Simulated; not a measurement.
# FeSnCu2S4, PBE: a self-consistent calculation at fixed positions

Program: an electronic-structure code (development build), plane waves with its own PAW datasets. The cell matches entry 1011151 of the Crystallography Open Database, at 1.024 times its volume per atom.

## Input

Lengths are in Å, energies in eV and positions fractional. Keys for the starting density, mixing and convergence are left out.

```yaml
crystal:
  lattice:
    - [0.0, 5.502852, 0.0]
    - [5.502852, 0.0, 0.0]
    - [2.751426, 2.751426, -5.404586]
  atoms:
    - { symbol: Fe, position: [0.0, 0.0, 0.0] }
    - { symbol: Sn, position: [0.5, 0.5, 0.0] }
    - { symbol: Cu, position: [0.25, 0.75, 0.5] }
    - { symbol: Cu, position: [0.75, 0.25, 0.5] }
    - { symbol: S, position: [0.377, 0.377, 0.736] }
    - { symbol: S, position: [0.623, 0.113, 0.264] }
    - { symbol: S, position: [0.887, 0.887, 0.736] }
    - { symbol: S, position: [0.113, 0.623, 0.264] }
kpoints:
  mp_grid: { grid: [4, 4, 4], shift: [0.0, 0.0, 0.0] }
magnetization:
  spin_polarized: false
scf:
  occupations: { method: fermi_dirac }
  lower_state_search: "off"
hamiltonian:
  pseudopotentials: { kind: paw }
  xc: pbe
basis:
  ecutwfc: 420
```

## Result

- Free energy: -27364.5319 eV per cell, -3420.5665 eV per atom (its zero depends on the PAW datasets)
- Energy extrapolated to zero smearing: -27364.3746 eV per cell
- Valence electrons: 92
- k-points at the start of the run: 13
- Spin: not polarised

Electrons near each atom are the smooth valence density's integral over a sphere (radii in Å: Fe 1.40, Sn 1.40, Cu 1.40, S 1.32). The spheres may overlap, only waves up to 11 Å⁻¹ are summed, and the values aren't ionic charges.

| Atom | Electrons |
|---|---|
| Fe 1 | 15.46 |
| Sn 2 | 12.35 |
| Cu 3 | 18.68 |
| Cu 4 | 18.68 |
| S 5 | 5.41 |
| S 6 | 5.41 |
| S 7 | 5.41 |
| S 8 | 5.41 |

Long-wave Fourier components of the smooth valence density, as its integral over the cell times exp(-iG·r), in electrons:

| h k l | d, Å | Re | Im |
|---|---|---|---|
| 0 0 1 | 5.405 | -10.6 | 0.00 |
| 0 1 0 | 4.904 | 3.32 | 0.00 |
| 0 1 1 | 4.904 | 3.32 | 0.00 |
| 1 0 0 | 4.904 | 3.32 | 0.00 |
| 1 0 1 | 4.904 | 3.32 | 0.00 |
| 1 1 1 | 3.891 | -9.49 | 0.00 |
| 1 -1 0 | 3.891 | -9.49 | 0.00 |
| 1 1 0 | 3.158 | 49.9 | 11.3 |
| 1 1 2 | 3.158 | 49.9 | -11.3 |
| 1 -1 1 | 3.158 | 49.9 | 11.3 |
| 1 -1 -1 | 3.158 | 49.9 | -11.3 |
| 0 1 2 | 3.014 | 3.09 | 0.00 |
| 0 1 -1 | 3.014 | 3.09 | 0.00 |
| 1 0 2 | 3.014 | 3.09 | 0.00 |

This state isn't known to be the ground state.
